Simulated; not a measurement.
# Sn7Gd3Pr2Al2Ga2, r2SCAN: a self-consistent calculation at fixed positions

Program: an electronic-structure code (development build), plane waves with its own PAW datasets. The cell is a stack of two films. It was generated, and needn't be a real material.

## Input

Lengths are in Å, energies in eV and positions fractional. Keys for the starting density, mixing and convergence are left out.

```yaml
crystal:
  lattice:
    - [4.325737, 0.093712, -0.067304]
    - [-0.094552, -4.320124, -0.109029]
    - [-0.334825, 0.537585, 22.37184]
  atoms:
    - { symbol: Sn, position: [0.597372, 0.618988, 0.44431] }
    - { symbol: Sn, position: [0.623395, 0.125272, 0.324121] }
    - { symbol: Sn, position: [0.118278, 0.613412, 0.579186] }
    - { symbol: Sn, position: [0.101994, 0.150893, 0.184686] }
    - { symbol: Gd, position: [0.602402, 0.143942, 0.065678] }
    - { symbol: Sn, position: [0.563731, 0.626657, 0.183788] }
    - { symbol: Sn, position: [0.627239, 0.12109, 0.579371] }
    - { symbol: Sn, position: [0.109237, 0.649112, 0.057909] }
    - { symbol: Gd, position: [0.102262, 0.625673, 0.292471] }
    - { symbol: Gd, position: [0.11608, 0.133643, 0.467928] }
    - { symbol: Pr, position: [0.650689, 0.733978, 0.903971] }
    - { symbol: Pr, position: [0.619637, 0.221707, 0.745803] }
    - { symbol: Al, position: [0.12882, 0.239122, 0.851894] }
    - { symbol: Al, position: [0.127119, 0.717737, 0.688273] }
    - { symbol: Ga, position: [0.112302, 0.209275, 0.962481] }
    - { symbol: Ga, position: [0.113278, 0.701453, 0.801126] }
kpoints:
  mp_grid: { grid: [4, 4, 1], shift: [0.0, 0.0, 0.5] }
magnetization:
  spin_polarized: false
scf:
  occupations: { method: gaussian, width: 0.0731 }
  lower_state_search: standard
hamiltonian:
  pseudopotentials: { kind: paw }
  xc: r2scan
basis:
  ecutwfc: 500
```

## Result

- Free energy: -92846.2408 eV per cell, -5802.8901 eV per atom (its zero depends on the PAW datasets)
- Energy extrapolated to zero smearing: -92846.1817 eV per cell
- Valence electrons: 210
- k-points at the start of the run: 10
- Spin: not polarised

Electrons near each atom are the smooth valence density's integral over a sphere (radii in Å: Sn 1.40, Gd 1.40, Pr 1.40, Al 1.40, Ga 1.40). The spheres may overlap, only waves up to 11 Å⁻¹ are summed, and the values aren't ionic charges.

| Atom | Electrons |
|---|---|
| Sn 1 | 12.27 |
| Sn 2 | 12.25 |
| Sn 3 | 12.36 |
| Sn 4 | 12.28 |
| Gd 5 | 15.91 |
| Sn 6 | 12.28 |
| Sn 7 | 12.21 |
| Sn 8 | 12.33 |
| Gd 9 | 15.88 |
| Gd 10 | 15.87 |
| Pr 11 | 10.35 |
| Pr 12 | 10.34 |
| Al 13 | 2.28 |
| Al 14 | 2.07 |
| Ga 15 | 12.08 |
| Ga 16 | 12.33 |

Long-wave Fourier components of the smooth valence density, as its integral over the cell times exp(-iG·r), in electrons:

| h k l | d, Å | Re | Im |
|---|---|---|---|
| 0 0 1 | 22.343 | 2.13 | -21.7 |
| 0 0 2 | 11.171 | 11.9 | -4.11 |
| 0 0 3 | 7.447 | -12.8 | 0.70 |
| 0 0 4 | 5.586 | 15.8 | -20.0 |
| 0 0 5 | 4.468 | 4.06 | -0.35 |
| 1 0 0 | 4.321 | 8.52 | -7.52 |
| 0 1 0 | 4.313 | -0.31 | -4.44 |
| 0 1 -1 | 4.275 | 3.22 | -0.72 |
| 1 0 -1 | 4.268 | 4.22 | -4.48 |
| 1 0 1 | 4.217 | 0.90 | 0.58 |
| 0 1 1 | 4.196 | -2.72 | 2.29 |
| 0 1 -2 | 4.093 | 20.4 | -12.4 |
| 1 0 -2 | 4.074 | 1.80 | -7.21 |
| 1 0 2 | 3.987 | 1.64 | 3.93 |

This state isn't known to be the ground state.
